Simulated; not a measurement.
# Rh3Pa, a composed functional: a self-consistent calculation at fixed positions

Program: an electronic-structure code (development build), plane waves with its own PAW datasets. The cell is strained, with displaced atoms. It was generated, and needn't be a real material.

## Input

Lengths are in Å, energies in eV and positions fractional. Keys for the starting density, mixing and convergence are left out.

```yaml
crystal:
  lattice:
    - [4.126275, -0.03487, 0.104928]
    - [-0.03487, 4.119532, -0.032915]
    - [0.104928, -0.032915, 4.07761]
  atoms:
    - { symbol: Rh, position: [0.022779, 0.498235, 0.535695], spin: 1.0 }
    - { symbol: Rh, position: [0.502561, 0.978932, 0.491958], spin: 1.0 }
    - { symbol: Rh, position: [0.497175, 0.503395, 0.033967], spin: 1.0 }
    - { symbol: Pa, position: [0.960086, 0.98955, 0.976074], spin: 0.0 }
kpoints:
  mp_grid: { grid: [3, 3, 3], shift: [0, 0, 0] }
magnetization:
  spin_polarized: true
scf:
  occupations: { method: fermi_dirac, width: 0.0329 }
hamiltonian:
  pseudopotentials: { kind: paw }
  xc:
    exchange: pbe
    correlation: pbe
    exx: [{ coeff: 0.151, omega: 0.66 }, { coeff: 0.062 }]
basis:
  ecutwfc: 420
```

## Result

The hybrid ran on the mesh above. Its free energy and density were then corrected to a 5×5×5 mesh, by adding the change that a PBE run showed between the two meshes.

- Free energy: -32862.6587 eV per cell, -8215.6647 eV per atom (its zero depends on the PAW datasets)
- Valence electrons: 64
- k-points at the start of the run: 14
- Spin: collinear
- Total spin moment of the cell: about 0.0 μB

Electrons near each atom are the smooth valence density's integral over a sphere (radii in Å: Rh 1.40, Pa 1.40). The spheres may overlap, only waves up to 11 Å⁻¹ are summed, and the values aren't ionic charges. The spin moments are the program's own, from other spheres that don't overlap.

| Atom | Electrons | Spin moment, μB |
|---|---|---|
| Rh 1 | 16.38 | 0.00 |
| Rh 2 | 16.38 | 0.00 |
| Rh 3 | 16.36 | -0.02 |
| Pa 4 | 9.85 | -0.01 |

Long-wave Fourier components of the smooth valence density, as its integral over the cell times exp(-iG·r), in electrons:

| h k l | d, Å | Re | Im |
|---|---|---|---|
| 1 0 0 | 4.122 | -6.27 | -0.04 |
| 0 1 0 | 4.119 | -6.04 | 2.37 |
| 0 0 1 | 4.073 | -5.95 | 0.60 |
| 1 0 1 | 2.974 | -5.55 | 8.11 |
| 1 -1 0 | 2.938 | -5.94 | 4.42 |
| 0 1 -1 | 2.919 | -6.17 | -0.76 |
| 1 1 0 | 2.890 | -6.16 | 1.50 |
| 0 1 1 | 2.874 | -5.98 | -0.74 |
| 1 0 -1 | 2.826 | -5.82 | -3.45 |
| 1 -1 1 | 2.438 | 28.0 | -4.62 |
| 1 1 1 | 2.385 | 27.0 | -2.16 |
| 1 -1 -1 | 2.331 | 26.8 | 1.10 |
| 1 1 -1 | 2.330 | 27.0 | 3.43 |
| 2 0 0 | 2.061 | 22.1 | -1.15 |

This state isn't known to be the ground state.
